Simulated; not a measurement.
# Re4Si4La2, r2SCAN: a self-consistent calculation at fixed positions

Program: an electronic-structure code (development build), plane waves with its own PAW datasets. The cell is a crystal's, with a point defect. It was generated, and needn't be a real material.

## Input

Lengths are in Å, energies in eV and positions fractional. Keys for the starting density, mixing and convergence are left out.

```yaml
crystal:
  lattice:
    - [0.075296, 3.95795, -0.005368]
    - [4.410482, 0.076943, 0.028253]
    - [2.172727, 2.031069, -10.466477]
  atoms:
    - { symbol: Re, position: [0.599461, 0.355151, 0.297453] }
    - { symbol: Si, position: [0.388959, 0.641059, 0.708116] }
    - { symbol: Re, position: [0.951363, 0.709581, 0.574505] }
    - { symbol: Re, position: [0.052648, 0.268206, 0.426264] }
    - { symbol: Si, position: [0.473355, 0.213727, 0.574265] }
    - { symbol: Re, position: [0.540656, 0.795491, 0.422396] }
    - { symbol: La, position: [0.175218, 0.903934, 0.168743] }
    - { symbol: La, position: [0.825359, 0.097423, 0.827898] }
    - { symbol: Si, position: [0.710165, 0.462887, 0.067198] }
    - { symbol: Si, position: [0.288178, 0.54155, 0.930109] }
kpoints:
  mp_grid: { grid: [5, 4, 2], shift: [0.0, 0.0, 0.5] }
magnetization:
  spin_polarized: false
scf:
  occupations: { method: fermi_dirac }
  lower_state_search: "off"
hamiltonian:
  pseudopotentials: { kind: paw }
  xc: r2scan
basis:
  ecutwfc: 500
```

## Result

- Free energy: -58610.6283 eV per cell, -5861.0628 eV per atom (its zero depends on the PAW datasets)
- Energy extrapolated to zero smearing: -58610.5306 eV per cell
- Valence electrons: 98
- k-points at the start of the run: 20
- Spin: not polarised

Electrons near each atom are the smooth valence density's integral over a sphere (radii in Å: Re 1.40, Si 1.40, La 1.40). The spheres may overlap, only waves up to 11 Å⁻¹ are summed, and the values aren't ionic charges.

| Atom | Electrons |
|---|---|
| Re 1 | 14.23 |
| Si 2 | 3.85 |
| Re 3 | 14.01 |
| Re 4 | 14.20 |
| Si 5 | 3.66 |
| Re 6 | 14.02 |
| La 7 | 8.29 |
| La 8 | 8.27 |
| Si 9 | 3.62 |
| Si 10 | 3.58 |

Long-wave Fourier components of the smooth valence density, as its integral over the cell times exp(-iG·r), in electrons:

| h k l | d, Å | Re | Im |
|---|---|---|---|
| 0 0 1 | 10.477 | -30.1 | -14.9 |
| 0 0 2 | 5.239 | 5.67 | 13.2 |
| 0 1 0 | 4.325 | -2.27 | 1.24 |
| 0 1 1 | 4.302 | -3.81 | -1.82 |
| 1 0 1 | 3.889 | -4.70 | 7.28 |
| 1 0 0 | 3.885 | 2.31 | 6.88 |
| 0 1 -1 | 3.750 | 11.1 | -7.76 |
| 0 1 2 | 3.706 | 14.8 | 9.76 |
| 0 0 3 | 3.492 | -5.15 | -3.34 |
| 1 0 2 | 3.447 | 3.05 | -13.1 |
| 1 0 -1 | 3.438 | -1.00 | -13.1 |
| 0 1 -2 | 3.057 | -13.9 | 8.48 |
| 0 1 3 | 3.017 | -14.7 | -11.2 |
| 1 1 1 | 2.999 | 1.03 | 0.13 |

This state isn't known to be the ground state.
